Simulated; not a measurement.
# O4Mg2Pb2, PBE: a self-consistent calculation at fixed positions

Program: an electronic-structure code (development build), plane waves with its own PAW datasets. The cell is a known structure type with other elements put in, then strained and with its atoms displaced. It was generated, and needn't be a real material.

## Input

Lengths are in Å, energies in eV and positions fractional. Keys for the starting density, mixing and convergence are left out.

```yaml
crystal:
  lattice:
    - [4.546622, -0.13348, -0.041298]
    - [-2.388908, 3.829295, -0.008138]
    - [-0.082199, -0.066161, 9.002066]
  atoms:
    - { symbol: O, position: [0.322438, 0.672487, 0.567446] }
    - { symbol: O, position: [0.639291, 0.287697, 0.058312] }
    - { symbol: O, position: [0.326807, 0.699859, 0.900842] }
    - { symbol: O, position: [0.696995, 0.390767, 0.428715] }
    - { symbol: Mg, position: [0.033689, 0.056798, 0.235631] }
    - { symbol: Mg, position: [0.037816, 0.99335, 0.747593] }
    - { symbol: Pb, position: [0.33137, 0.736178, 0.259911] }
    - { symbol: Pb, position: [0.716481, 0.299465, 0.749765] }
kpoints:
  mp_grid: { grid: [5, 5, 2], shift: [0.0, 0.0, 0.0] }
magnetization:
  spin_polarized: false
scf:
  occupations: { method: fermi_dirac }
  lower_state_search: "off"
hamiltonian:
  pseudopotentials: { kind: paw }
  xc: pbe
basis:
  ecutwfc: 420
```

## Result

- Free energy: -29916.7146 eV per cell, -3739.5893 eV per atom (its zero depends on the PAW datasets)
- Energy extrapolated to zero smearing: -29916.6491 eV per cell
- Valence electrons: 72
- k-points at the start of the run: 26
- Spin: not polarised

Electrons near each atom are the smooth valence density's integral over a sphere (radii in Å: O 0.95, Mg 1.40, Pb 1.40). The spheres may overlap, only waves up to 11 Å⁻¹ are summed, and the values aren't ionic charges.

| Atom | Electrons |
|---|---|
| O 1 | 5.30 |
| O 2 | 5.30 |
| O 3 | 5.32 |
| O 4 | 5.28 |
| Mg 5 | 8.93 |
| Mg 6 | 8.92 |
| Pb 7 | 11.98 |
| Pb 8 | 11.99 |

Long-wave Fourier components of the smooth valence density, as its integral over the cell times exp(-iG·r), in electrons:

| h k l | d, Å | Re | Im |
|---|---|---|---|
| 0 0 1 | 9.000 | -0.52 | 1.25 |
| 0 0 2 | 4.500 | -23.8 | 1.14 |
| 1 -1 0 | 3.994 | -12.3 | -1.55 |
| 1 0 0 | 3.786 | -1.00 | -2.85 |
| 0 1 0 | 3.757 | 2.09 | -0.80 |
| 1 -1 -1 | 3.662 | -5.70 | 1.50 |
| 1 -1 1 | 3.639 | 4.93 | -2.47 |
| 1 0 -1 | 3.520 | 7.41 | -1.81 |
| 0 1 -1 | 3.487 | -2.45 | -1.40 |
| 1 0 1 | 3.461 | -8.38 | 2.09 |
| 0 1 1 | 3.448 | 9.72 | -3.67 |
| 0 0 3 | 3.000 | -1.74 | -0.18 |
| 1 -1 -2 | 2.999 | -6.80 | 1.23 |
| 1 -1 2 | 2.975 | -6.53 | -3.86 |

This state isn't known to be the ground state.
